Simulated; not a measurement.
# Nd2Sn6, PBE: a self-consistent calculation at fixed positions

Program: an electronic-structure code (development build), plane waves with its own PAW datasets. The cell is strained, with displaced atoms. It was generated, and needn't be a real material.

## Input

Lengths are in Å, energies in eV and positions fractional. Keys for the starting density, mixing and convergence are left out.

```yaml
crystal:
  lattice:
    - [4.482683, -0.024493, -4.477984]
    - [0.038815, 4.76233, 0.063308]
    - [4.760896, 0.102124, 4.756197]
  atoms:
    - { symbol: Nd, position: [0.022838, 0.94448, 0.019547] }
    - { symbol: Nd, position: [0.506419, 0.028402, 0.520823] }
    - { symbol: Sn, position: [0.201081, 0.481414, 0.760155] }
    - { symbol: Sn, position: [0.701045, 0.461763, 0.27394] }
    - { symbol: Sn, position: [0.974706, 0.037638, 0.500618] }
    - { symbol: Sn, position: [0.525548, 0.055432, 0.97665] }
    - { symbol: Sn, position: [0.27156, 0.511453, 0.237511] }
    - { symbol: Sn, position: [0.747382, 0.544824, 0.763432] }
kpoints:
  mp_grid: { grid: [3, 4, 3], shift: [0.0, 0.5, 0.0] }
magnetization:
  spin_polarized: false
scf:
  occupations: { method: fermi_dirac }
  lower_state_search: "off"
hamiltonian:
  pseudopotentials: { kind: paw }
  xc: pbe
basis:
  ecutwfc: 420
```

## Result

- Free energy: -50807.2048 eV per cell, -6350.9006 eV per atom (its zero depends on the PAW datasets)
- Energy extrapolated to zero smearing: -50806.6793 eV per cell
- Valence electrons: 112
- k-points at the start of the run: 18
- Spin: not polarised

Electrons near each atom are the smooth valence density's integral over a sphere (radii in Å: Nd 1.40, Sn 1.40). The spheres may overlap, only waves up to 11 Å⁻¹ are summed, and the values aren't ionic charges.

| Atom | Electrons |
|---|---|
| Nd 1 | 11.64 |
| Nd 2 | 11.67 |
| Sn 3 | 12.29 |
| Sn 4 | 12.36 |
| Sn 5 | 12.28 |
| Sn 6 | 12.30 |
| Sn 7 | 12.32 |
| Sn 8 | 12.31 |

Long-wave Fourier components of the smooth valence density, as the integral over the cell of the density times exp(-iG·r), in electrons:

| h k l | d, Å | Re | Im |
|---|---|---|---|
| 0 0 1 | 6.727 | 0.81 | 2.04 |
| 1 0 0 | 6.336 | -1.94 | 2.77 |
| 0 1 0 | 4.761 | -2.80 | -4.67 |
| 1 0 1 | 4.615 | -2.78 | -0.20 |
| 1 0 -1 | 4.610 | 0.14 | -7.71 |
| 0 1 1 | 3.943 | -3.73 | 5.75 |
| 0 1 -1 | 3.832 | 0.56 | 2.48 |
| 1 -1 0 | 3.820 | 0.73 | -3.07 |
| 1 1 0 | 3.792 | 1.74 | 8.33 |
| 0 0 2 | 3.364 | -3.16 | 2.67 |
| 1 -1 -1 | 3.356 | -2.84 | -2.48 |
| 1 1 1 | 3.339 | -2.28 | -8.86 |
| 1 -1 1 | 3.288 | -3.45 | -8.77 |
| 1 1 -1 | 3.269 | -4.30 | 21.4 |

This state isn't known to be the ground state. Spin polarisation was switched off, and a magnetic state may lie much lower.
